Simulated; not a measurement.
# Mn4Sm2, a composed functional: a self-consistent calculation at fixed positions

Program: an electronic-structure code (development build), plane waves with its own PAW datasets. The cell is a known structure type with other elements put in, at an estimated volume. It was generated, and needn't be a real material.

## Input

Lengths are in Å, energies in eV and positions fractional. Keys for the starting density, mixing and convergence are left out.

```yaml
crystal:
  lattice:
    - [2.26202109, 3.91793505, 0.0]
    - [-2.26202109, 3.91793505, 0.0]
    - [0.0, 0.0, 5.68087613]
  atoms:
    - { symbol: Mn, position: [0.0, 0.0, 0.0] }
    - { symbol: Mn, position: [0.0, 0.0, 0.5] }
    - { symbol: Sm, position: [0.3333, 0.3334, 0.25] }
    - { symbol: Sm, position: [0.6666, 0.6667, 0.75] }
    - { symbol: Mn, position: [0.3333, 0.3334, 0.75] }
    - { symbol: Mn, position: [0.6666, 0.6667, 0.25] }
kpoints:
  mp_grid: { grid: [5, 5, 3], shift: [0.0, 0.0, 0.0] }
magnetization:
  spin_polarized: false
scf:
  occupations: { method: fermi_dirac }
  lower_state_search: standard
hamiltonian:
  pseudopotentials: { kind: paw }
  xc: { exchange: r2scan, correlation: pbe }
basis:
  ecutwfc: 500
```

## Result

- Free energy: -32110.4702 eV per cell, -5351.7450 eV per atom (its zero depends on the PAW datasets)
- Energy extrapolated to zero smearing: -32110.1845 eV per cell
- Valence electrons: 92
- k-points at the start of the run: 38 (the crystal's symmetry wasn't imposed)
- Spin: not polarised

Electrons near each atom are the smooth valence density's integral over a sphere (radii in Å: Mn 1.40, Sm 1.40). The spheres may overlap, only waves up to 11 Å⁻¹ are summed, and the values aren't ionic charges.

| Atom | Electrons |
|---|---|
| Mn 1 | 14.34 |
| Mn 2 | 14.34 |
| Sm 3 | 14.05 |
| Sm 4 | 14.05 |
| Mn 5 | 14.59 |
| Mn 6 | 14.59 |

Long-wave Fourier components of the smooth valence density, as its integral over the cell times exp(-iG·r), in electrons:

| h k l | d, Å | Re | Im |
|---|---|---|---|
| 0 1 0 | 3.918 | 1.10 | 0.01 |
| 1 0 0 | 3.918 | 1.10 | -0.01 |
| 1 1 0 | 3.918 | 1.13 | 0.00 |
| 0 1 1 | 3.225 | 2.81 | 0.00 |
| 0 1 -1 | 3.225 | -2.81 | 0.01 |
| 1 0 1 | 3.225 | 2.81 | 0.01 |
| 1 0 -1 | 3.225 | -2.81 | 0.00 |
| 1 1 1 | 3.225 | -2.80 | 0.00 |
| 1 1 -1 | 3.225 | 2.80 | 0.00 |
| 0 0 2 | 2.840 | -16.3 | 0.01 |
| 0 1 2 | 2.300 | 31.7 | -0.01 |
| 0 1 -2 | 2.300 | 31.7 | 0.00 |
| 1 0 2 | 2.300 | 31.7 | 0.00 |
| 1 0 -2 | 2.300 | 31.7 | 0.01 |

This state isn't known to be the ground state.
